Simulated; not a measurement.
# K2In2Te4, PBE: a self-consistent calculation at fixed positions

Program: an electronic-structure code (development build), plane waves with its own PAW datasets. The cell is strained, with displaced atoms. It was generated, and needn't be a real material.

## Input

Lengths are in Å, energies in eV and positions fractional. Keys for the starting density, mixing and convergence are left out.

```yaml
crystal:
  lattice:
    - [-4.122529, 4.175156, 3.576415]
    - [4.161684, -4.129258, 3.568486]
    - [4.055976, 4.062704, -3.522445]
  atoms:
    - { symbol: K, position: [0.250559, 0.246082, 0.020141] }
    - { symbol: K, position: [0.740801, 0.74189, 0.998255] }
    - { symbol: In, position: [0.700406, 0.23382, 0.501349] }
    - { symbol: In, position: [0.238377, 0.728112, 0.480497] }
    - { symbol: Te, position: [0.191576, 0.336531, 0.507308] }
    - { symbol: Te, position: [0.319091, 0.829927, 0.124889] }
    - { symbol: Te, position: [0.821052, 0.688011, 0.508209] }
    - { symbol: Te, position: [0.713918, 0.227323, 0.892214] }
kpoints:
  mp_grid: { grid: [4, 4, 3], shift: [0.0, 0.0, 0.0] }
magnetization:
  spin_polarized: false
scf:
  occupations: { method: fermi_dirac }
  lower_state_search: "off"
hamiltonian:
  pseudopotentials: { kind: paw }
  xc: pbe
basis:
  ecutwfc: 420
```

## Result

- Free energy: -42195.5386 eV per cell, -5274.4423 eV per atom (its zero depends on the PAW datasets)
- Energy extrapolated to zero smearing: -42195.5380 eV per cell
- Valence electrons: 108
- k-points at the start of the run: 26
- Spin: not polarised

Electrons near each atom are the smooth valence density's integral over a sphere (radii in Å: K 1.40, In 1.40, Te 1.40). The spheres may overlap, only waves up to 11 Å⁻¹ are summed, and the values aren't ionic charges.

| Atom | Electrons |
|---|---|
| K 1 | 7.88 |
| K 2 | 7.88 |
| In 3 | 11.54 |
| In 4 | 11.48 |
| Te 5 | 14.20 |
| Te 6 | 14.21 |
| Te 7 | 14.18 |
| Te 8 | 14.19 |

Long-wave Fourier components of the smooth valence density, as the integral over the cell of the density times exp(-iG·r), in electrons:

| h k l | d, Å | Re | Im |
|---|---|---|---|
| 1 -1 0 | 5.865 | -16.4 | -3.15 |
| 0 0 1 | 5.770 | -13.9 | -1.82 |
| 1 0 0 | 5.432 | -0.98 | 0.01 |
| 0 1 0 | 5.421 | -4.24 | -0.68 |
| 0 1 -1 | 5.362 | 1.34 | 0.99 |
| 1 0 -1 | 5.361 | 4.31 | -0.02 |
| 1 -1 1 | 4.118 | -1.36 | 1.30 |
| 1 -1 -1 | 4.108 | -1.65 | -2.69 |
| 1 1 -1 | 3.572 | 14.8 | -12.1 |
| 2 -1 0 | 3.299 | 29.8 | 0.84 |
| 1 -2 0 | 3.292 | -23.3 | -3.99 |
| 1 -2 1 | 3.281 | 27.2 | 2.86 |
| 2 -1 -1 | 3.280 | -32.0 | -2.15 |
| 1 0 1 | 3.278 | -25.8 | 3.77 |

This state isn't known to be the ground state.
